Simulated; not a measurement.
# ClYO4Ru2, r2SCAN: a self-consistent calculation at fixed positions

Program: an electronic-structure code (development build), plane waves with its own PAW datasets. The cell is a known structure type with other elements put in, then strained and with its atoms displaced. It was generated, and needn't be a real material.

## Input

Lengths are in Å, energies in eV and positions fractional. Keys for the starting density, mixing and convergence are left out.

```yaml
crystal:
  lattice:
    - [3.37333, -0.094883, 0.072266]
    - [-0.094883, 3.533392, 0.022299]
    - [0.170838, 0.052716, 8.520711]
  atoms:
    - { symbol: Cl, position: [0.017415, 0.981462, 0.502345] }
    - { symbol: "Y", position: [0.009435, 0.992139, 0.001732] }
    - { symbol: O, position: [0.534952, 0.985232, 0.854981] }
    - { symbol: O, position: [0.042065, 0.492626, 0.842191] }
    - { symbol: O, position: [0.550784, 0.998725, 0.151226] }
    - { symbol: O, position: [0.974262, 0.482525, 0.15453] }
    - { symbol: Ru, position: [0.526337, 0.516199, 0.725135] }
    - { symbol: Ru, position: [0.466848, 0.488269, 0.25704] }
kpoints:
  mp_grid: { grid: [5, 5, 2], shift: [0.0, 0.5, 0.5] }
magnetization:
  spin_polarized: false
scf:
  occupations: { method: fermi_dirac, width: 0.1021 }
  lower_state_search: "off"
hamiltonian:
  pseudopotentials: { kind: paw }
  xc: r2scan
basis:
  ecutwfc: 500
```

## Result

- Free energy: -18997.1839 eV per cell, -2374.6480 eV per atom (its zero depends on the PAW datasets)
- Energy extrapolated to zero smearing: -18997.0785 eV per cell
- Valence electrons: 74
- k-points at the start of the run: 25
- Spin: not polarised

Electrons near each atom are the smooth valence density's integral over a sphere (radii in Å: Cl 1.28, Y 1.40, O 0.95, Ru 1.40). The spheres may overlap, only waves up to 11 Å⁻¹ are summed, and the values aren't ionic charges.

| Atom | Electrons |
|---|---|
| Cl 1 | 6.16 |
| Y 2 | 9.77 |
| O 3 | 5.83 |
| O 4 | 5.84 |
| O 5 | 5.90 |
| O 6 | 5.92 |
| Ru 7 | 15.23 |
| Ru 8 | 15.55 |

Long-wave Fourier components of the smooth valence density, as its integral over the cell times exp(-iG·r), in electrons:

| h k l | d, Å | Re | Im |
|---|---|---|---|
| 0 0 1 | 8.514 | 13.8 | -0.24 |
| 0 0 2 | 4.257 | -18.2 | -2.88 |
| 0 1 0 | 3.529 | -10.9 | 0.86 |
| 1 0 0 | 3.367 | -10.4 | 0.81 |
| 0 1 1 | 3.277 | 2.13 | -0.45 |
| 0 1 -1 | 3.244 | 6.76 | -0.37 |
| 1 0 1 | 3.177 | 1.94 | 1.17 |
| 1 0 -1 | 3.087 | 5.16 | 1.05 |
| 0 0 3 | 2.838 | -9.83 | 1.00 |
| 0 1 2 | 2.736 | 25.3 | 2.38 |
| 0 1 -2 | 2.698 | 25.4 | -1.30 |
| 1 0 2 | 2.697 | 25.8 | 0.68 |
| 1 0 -2 | 2.589 | 19.8 | -1.90 |
| 1 -1 0 | 2.506 | 7.62 | 3.06 |

This state isn't known to be the ground state.
